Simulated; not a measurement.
# MoYBa2O6, r2SCAN +U with spin-orbit coupling: a self-consistent calculation at fixed positions

Program: an electronic-structure code (development build), plane waves with its own PAW datasets. The cell is a known structure type with other elements put in, at an estimated volume. It was generated, and needn't be a real material.

## Input

Lengths are in Å, energies in eV and positions fractional. Keys for the starting density, mixing and convergence are left out.

```yaml
crystal:
  lattice:
    - [0.0, 4.24006338, 4.24006338]
    - [4.24006338, 0.0, 4.24006338]
    - [4.24006338, 4.24006338, 0.0]
  atoms:
    - { symbol: Mo, position: [0.0, 0.0, 0.0] }
    - { symbol: "Y", position: [0.5, 0.5, 0.5] }
    - { symbol: Ba, position: [0.25, 0.25, 0.25] }
    - { symbol: Ba, position: [0.75, 0.75, 0.75] }
    - { symbol: O, position: [0.762967767, 0.237032233, 0.237032233] }
    - { symbol: O, position: [0.237032233, 0.762967767, 0.762967767] }
    - { symbol: O, position: [0.237032233, 0.762967767, 0.237032233] }
    - { symbol: O, position: [0.762967767, 0.237032233, 0.762967767] }
    - { symbol: O, position: [0.237032233, 0.237032233, 0.762967767] }
    - { symbol: O, position: [0.762967767, 0.762967767, 0.237032233] }
kpoints:
  mp_grid: { grid: [4, 4, 4], shift: [0.0, 0.0, 0.0] }
magnetization:
  noncollinear: true
  spin_orbit: true
scf:
  occupations: { method: gaussian, width: 0.0179 }
hamiltonian:
  pseudopotentials: { kind: paw_fr }
  xc: r2scan
  hubbard:
    projectors: all-electron-ortho-atomic
    sites: [{ species: Mo, l: d, u: 2.5, j: 0.58 }]
basis:
  ecutwfc: 500
```

## Result

- Free energy: -24142.9133 eV per cell, -2414.2913 eV per atom (its zero depends on the PAW datasets)
- Energy extrapolated to zero smearing: -24142.9123 eV per cell
- Valence electrons: 81
- k-points at the start of the run: 36 (the crystal's symmetry wasn't imposed)
- Spin: spinor wavefunctions, with every site's spin moment under 0.01 μB

Electrons near each atom are the smooth valence density's integral over a sphere (radii in Å: Mo 1.40, Y 1.40, Ba 1.40, O 0.95). The spheres may overlap, only waves up to 11 Å⁻¹ are summed, and the values aren't ionic charges.

| Atom | Electrons |
|---|---|
| Mo 1 | 13.02 |
| Y 2 | 9.16 |
| Ba 3 | 7.34 |
| Ba 4 | 7.34 |
| O 5 | 5.72 |
| O 6 | 5.72 |
| O 7 | 5.72 |
| O 8 | 5.72 |
| O 9 | 5.72 |
| O 10 | 5.72 |

Eigenvalues of the Hubbard occupation matrices (spin and orbital together):

- Mo 1 4d: 0.35 0.35 0.38 0.38 0.38 0.38 0.39 0.39 0.55 0.55

Long-wave Fourier components of the smooth valence density, as its integral over the cell times exp(-iG·r), in electrons:

| h k l | d, Å | Re | Im |
|---|---|---|---|
| 0 0 1 | 4.896 | 5.42 | 0.00 |
| 0 1 0 | 4.896 | 5.42 | 0.00 |
| 1 0 0 | 4.896 | 5.42 | 0.00 |
| 1 1 1 | 4.896 | 5.42 | 0.00 |
| 0 1 1 | 4.240 | 16.7 | 0.00 |
| 1 0 1 | 4.240 | 16.8 | 0.00 |
| 1 1 0 | 4.240 | 16.8 | 0.00 |
| 0 1 -1 | 2.998 | 10.7 | 0.00 |
| 1 0 -1 | 2.998 | 10.7 | 0.00 |
| 1 1 2 | 2.998 | 10.7 | 0.00 |
| 1 2 1 | 2.998 | 10.7 | 0.00 |
| 1 -1 0 | 2.998 | 10.7 | 0.00 |
| 2 1 1 | 2.998 | 10.7 | 0.00 |
| 0 1 2 | 2.557 | 1.24 | 0.00 |

A later search on this cell and these settings reached a state 45 meV per atom lower, so the state above isn't the ground state.
